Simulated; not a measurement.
# SeYb2, PBE0: a self-consistent calculation at fixed positions

Program: an electronic-structure code (development build), plane waves with its own PAW datasets. The cell is a known structure type with other elements put in, at an estimated volume. It was generated, and needn't be a real material.

## Input

Lengths are in Å, energies in eV and positions fractional. Keys for the starting density, mixing and convergence are left out.

```yaml
crystal:
  lattice:
    - [0.0, 3.374367, 3.374367]
    - [3.374367, 0.0, 3.374367]
    - [3.374367, 3.374367, 0.0]
  atoms:
    - { symbol: Se, position: [0.0, 0.0, 0.0] }
    - { symbol: Yb, position: [0.25, 0.25, 0.25] }
    - { symbol: Yb, position: [0.75, 0.75, 0.75] }
kpoints:
  mp_grid: { grid: [3, 3, 3], shift: [0, 0, 0] }
magnetization:
  spin_polarized: false
scf:
  occupations: { method: fermi_dirac, width: 0.0736 }
hamiltonian:
  pseudopotentials: { kind: paw }
  xc: pbe0
basis:
  ecutwfc: 420
```

## Result

The hybrid ran on the mesh above. Its free energy and density were then corrected to a 5×5×5 mesh, by adding the change that a PBE run showed between the two meshes.

- Free energy: -33056.3541 eV per cell, -11018.7847 eV per atom (its zero depends on the PAW datasets)
- Valence electrons: 64
- k-points at the start of the run: 4
- Spin: not polarised

Electrons near each atom are the smooth valence density's integral over a sphere (radii in Å: Se 1.40, Yb 1.40). The spheres may overlap, only waves up to 11 Å⁻¹ are summed, and the values aren't ionic charges.

| Atom | Electrons |
|---|---|
| Se 1 | 15.29 |
| Yb 2 | 22.18 |
| Yb 3 | 22.18 |

Long-wave Fourier components of the smooth valence density, as its integral over the cell times exp(-iG·r), in electrons:

| h k l | d, Å | Re | Im |
|---|---|---|---|
| 0 0 1 | 3.896 | 12.4 | 0.00 |
| 0 1 0 | 3.896 | 12.4 | 0.00 |
| 1 0 0 | 3.896 | 12.4 | 0.00 |
| 1 1 1 | 3.896 | 12.4 | 0.00 |
| 0 1 1 | 3.374 | -23.3 | 0.00 |
| 1 0 1 | 3.374 | -23.3 | 0.00 |
| 1 1 0 | 3.374 | -23.3 | 0.00 |
| 0 1 -1 | 2.386 | 37.6 | 0.00 |
| 1 0 -1 | 2.386 | 37.6 | 0.00 |
| 1 1 2 | 2.386 | 37.6 | 0.00 |
| 1 2 1 | 2.386 | 37.6 | 0.00 |
| 1 -1 0 | 2.386 | 37.6 | 0.00 |
| 2 1 1 | 2.386 | 37.6 | 0.00 |
| 0 1 2 | 2.035 | 7.83 | 0.00 |

This state isn't known to be the ground state.
